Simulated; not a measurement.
# Sb2W, r2SCAN: a self-consistent calculation at fixed positions

Program: an electronic-structure code (development build), plane waves with its own PAW datasets. The cell is a known structure type with other elements put in, at an estimated volume. It was generated, and needn't be a real material.

## Input

Lengths are in Å, energies in eV and positions fractional. Keys for the starting density, mixing and convergence are left out.

```yaml
crystal:
  lattice:
    - [0.0, 3.755114, 0.0]
    - [3.755114, 0.0, 0.0]
    - [1.877557, 1.877557, -4.632815]
  atoms:
    - { symbol: Sb, position: [0.3333, 0.3333, 0.3334] }
    - { symbol: Sb, position: [0.6667, 0.6667, 0.6666] }
    - { symbol: W, position: [0.0, 0.0, 0.0] }
kpoints:
  mp_grid: { grid: [5, 5, 4], shift: [0.5, 0.5, 0.0] }
magnetization:
  spin_polarized: false
scf:
  occupations: { method: fermi_dirac }
  lower_state_search: "off"
hamiltonian:
  pseudopotentials: { kind: paw }
  xc: r2scan
basis:
  ecutwfc: 500
```

## Result

- Free energy: -23392.9658 eV per cell, -7797.6553 eV per atom (its zero depends on the PAW datasets)
- Energy extrapolated to zero smearing: -23392.9242 eV per cell
- Valence electrons: 44
- k-points at the start of the run: 33
- Spin: not polarised

Electrons near each atom are the smooth valence density's integral over a sphere (radii in Å: Sb 1.40, W 1.40). The spheres may overlap, only waves up to 11 Å⁻¹ are summed, and the values aren't ionic charges.

| Atom | Electrons |
|---|---|
| Sb 1 | 13.17 |
| Sb 2 | 13.17 |
| W 3 | 12.11 |

Long-wave Fourier components of the smooth valence density, as its integral over the cell times exp(-iG·r), in electrons:

| h k l | d, Å | Re | Im |
|---|---|---|---|
| 0 0 1 | 4.633 | -1.19 | 0.00 |
| 0 1 0 | 3.480 | -1.40 | 0.00 |
| 0 1 1 | 3.480 | -1.39 | 0.00 |
| 1 0 0 | 3.480 | -1.40 | 0.00 |
| 1 0 1 | 3.480 | -1.39 | 0.00 |
| 1 1 1 | 2.655 | 22.1 | 0.00 |
| 1 -1 0 | 2.655 | 22.1 | 0.00 |
| 0 1 2 | 2.385 | 19.6 | 0.00 |
| 0 1 -1 | 2.385 | 19.6 | 0.00 |
| 1 0 2 | 2.385 | 19.6 | 0.00 |
| 1 0 -1 | 2.385 | 19.6 | 0.00 |
| 0 0 2 | 2.316 | -2.01 | 0.00 |
| 1 1 0 | 2.304 | -1.92 | 0.00 |
| 1 1 2 | 2.304 | -1.91 | 0.00 |

This state isn't known to be the ground state.
